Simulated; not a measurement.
# Cd2Rh4O8, PBE: a self-consistent calculation at fixed positions

Program: an electronic-structure code (development build), plane waves with its own PAW datasets. The cell is disordered. It was generated, and needn't be a real material.

## Input

Lengths are in Å, energies in eV and positions fractional. Keys for the starting density, mixing and convergence are left out.

```yaml
crystal:
  lattice:
    - [5.199855, -0.360175, 0.539112]
    - [0.170141, 5.749966, -1.27621]
    - [0.550131, -0.592797, 5.970567]
  atoms:
    - { symbol: Cd, position: [0.730134, 0.285962, 0.770724] }
    - { symbol: Cd, position: [0.443895, 0.866885, 0.61848] }
    - { symbol: Rh, position: [0.3468, 0.796512, 0.156634] }
    - { symbol: Rh, position: [0.770751, 0.569794, 0.226446] }
    - { symbol: Rh, position: [0.958198, 0.809473, 0.894109] }
    - { symbol: Rh, position: [0.00275, 0.191248, 0.297342] }
    - { symbol: O, position: [0.18889, 0.393291, 0.618084] }
    - { symbol: O, position: [0.34165, 0.49711, 0.370348] }
    - { symbol: O, position: [0.387663, 0.279969, 0.079488] }
    - { symbol: O, position: [0.568824, 0.343992, 0.461777] }
    - { symbol: O, position: [0.63635, 0.093915, 0.100109] }
    - { symbol: O, position: [0.892483, 0.848129, 0.544397] }
    - { symbol: O, position: [0.115548, 0.08951, 0.601275] }
    - { symbol: O, position: [0.433824, 0.554844, 0.769872] }
kpoints:
  mp_grid: { grid: [4, 3, 3], shift: [0.5, 0.0, 0.5] }
magnetization:
  spin_polarized: false
scf:
  occupations: { method: fermi_dirac }
  lower_state_search: "off"
hamiltonian:
  pseudopotentials: { kind: paw }
  xc: pbe
basis:
  ecutwfc: 420
```

## Result

- Free energy: -46628.1245 eV per cell, -3330.5803 eV per atom (its zero depends on the PAW datasets)
- Energy extrapolated to zero smearing: -46627.8770 eV per cell
- Valence electrons: 156
- k-points at the start of the run: 18
- Spin: not polarised

Electrons near each atom are the smooth valence density's integral over a sphere (radii in Å: Cd 1.40, Rh 1.40, O 0.95). The spheres may overlap, only waves up to 11 Å⁻¹ are summed, and the values aren't ionic charges.

| Atom | Electrons |
|---|---|
| Cd 1 | 18.78 |
| Cd 2 | 18.80 |
| Rh 3 | 15.85 |
| Rh 4 | 15.98 |
| Rh 5 | 15.89 |
| Rh 6 | 15.92 |
| O 7 | 5.40 |
| O 8 | 5.42 |
| O 9 | 5.38 |
| O 10 | 5.42 |
| O 11 | 5.38 |
| O 12 | 5.46 |
| O 13 | 5.46 |
| O 14 | 5.44 |

Long-wave Fourier components of the smooth valence density, as its integral over the cell times exp(-iG·r), in electrons:

| h k l | d, Å | Re | Im |
|---|---|---|---|
| 0 0 1 | 5.628 | -5.78 | 0.30 |
| 0 1 0 | 5.606 | 2.81 | 3.23 |
| 1 0 0 | 5.135 | -6.47 | 8.03 |
| 0 1 -1 | 4.755 | -0.83 | -0.35 |
| 1 0 1 | 4.213 | -1.41 | 3.20 |
| 1 -1 1 | 3.806 | -0.84 | -27.4 |
| 1 1 0 | 3.788 | 21.6 | -16.7 |
| 1 -1 0 | 3.785 | -6.84 | -1.41 |
| 0 1 1 | 3.480 | -0.80 | 15.5 |
| 1 0 -1 | 3.478 | 9.46 | 12.8 |
| 1 1 -1 | 3.240 | 19.6 | 5.89 |
| 1 1 1 | 3.053 | -12.0 | 22.8 |
| 0 1 -2 | 2.889 | 2.40 | 24.1 |
| 0 2 -1 | 2.881 | 16.1 | -2.57 |

This state isn't known to be the ground state.
